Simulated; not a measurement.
# Bi4Lu2Au2, PBE: a self-consistent calculation at fixed positions

Program: an electronic-structure code (development build), plane waves with its own PAW datasets. The cell is a known structure type with other elements put in, then strained and with its atoms displaced. It was generated, and needn't be a real material.

## Input

Lengths are in Å, energies in eV and positions fractional. Keys for the starting density, mixing and convergence are left out.

```yaml
crystal:
  lattice:
    - [4.514145, -0.036308, 0.00679]
    - [-0.036308, 4.513942, -0.008369]
    - [0.014579, -0.01797, 9.777411]
  atoms:
    - { symbol: Bi, position: [0.256605, 0.249401, 0.822153] }
    - { symbol: Bi, position: [0.760224, 0.755303, 0.188669] }
    - { symbol: Lu, position: [0.758762, 0.759717, 0.768157] }
    - { symbol: Lu, position: [0.251996, 0.23038, 0.240074] }
    - { symbol: Bi, position: [0.741599, 0.24282, 0.500146] }
    - { symbol: Bi, position: [0.25753, 0.759355, 0.497851] }
    - { symbol: Au, position: [0.74044, 0.250864, 0.997372] }
    - { symbol: Au, position: [0.25172, 0.757632, 0.998049] }
kpoints:
  mp_grid: { grid: [4, 4, 2], shift: [0.5, 0.5, 0.5] }
magnetization:
  spin_polarized: false
scf:
  occupations: { method: fermi_dirac, width: 0.0467 }
  lower_state_search: "off"
hamiltonian:
  pseudopotentials: { kind: paw }
  xc: pbe
basis:
  ecutwfc: 420
```

## Result

- Free energy: -105352.4427 eV per cell, -13169.0553 eV per atom (its zero depends on the PAW datasets)
- Energy extrapolated to zero smearing: -105352.4336 eV per cell
- Valence electrons: 148
- k-points at the start of the run: 16
- Spin: not polarised

Electrons near each atom are the smooth valence density's integral over a sphere (radii in Å: Bi 1.40, Lu 1.40, Au 1.40). The spheres may overlap, only waves up to 11 Å⁻¹ are summed, and the values aren't ionic charges.

| Atom | Electrons |
|---|---|
| Bi 1 | 13.00 |
| Bi 2 | 12.96 |
| Lu 3 | 22.78 |
| Lu 4 | 22.79 |
| Bi 5 | 12.89 |
| Bi 6 | 12.89 |
| Au 7 | 17.93 |
| Au 8 | 17.93 |

Long-wave Fourier components of the smooth valence density, as its integral over the cell times exp(-iG·r), in electrons:

| h k l | d, Å | Re | Im |
|---|---|---|---|
| 0 0 1 | 9.777 | 23.8 | -0.16 |
| 0 0 2 | 4.889 | -2.57 | 4.38 |
| 1 0 0 | 4.514 | -1.04 | -0.07 |
| 0 1 0 | 4.513 | 6.00 | 0.09 |
| 0 1 -1 | 4.104 | 20.3 | 1.92 |
| 1 0 1 | 4.103 | -20.7 | 0.69 |
| 1 0 -1 | 4.093 | 21.0 | 0.04 |
| 0 1 1 | 4.092 | -20.3 | -1.14 |
| 0 1 -2 | 3.322 | -8.57 | -0.48 |
| 1 0 2 | 3.321 | 4.03 | -0.99 |
| 1 0 -2 | 3.311 | -9.39 | -0.08 |
| 0 1 2 | 3.310 | 4.36 | -0.84 |
| 0 0 3 | 3.259 | -17.7 | 3.19 |
| 1 -1 0 | 3.218 | 10.5 | -4.41 |

This state isn't known to be the ground state.
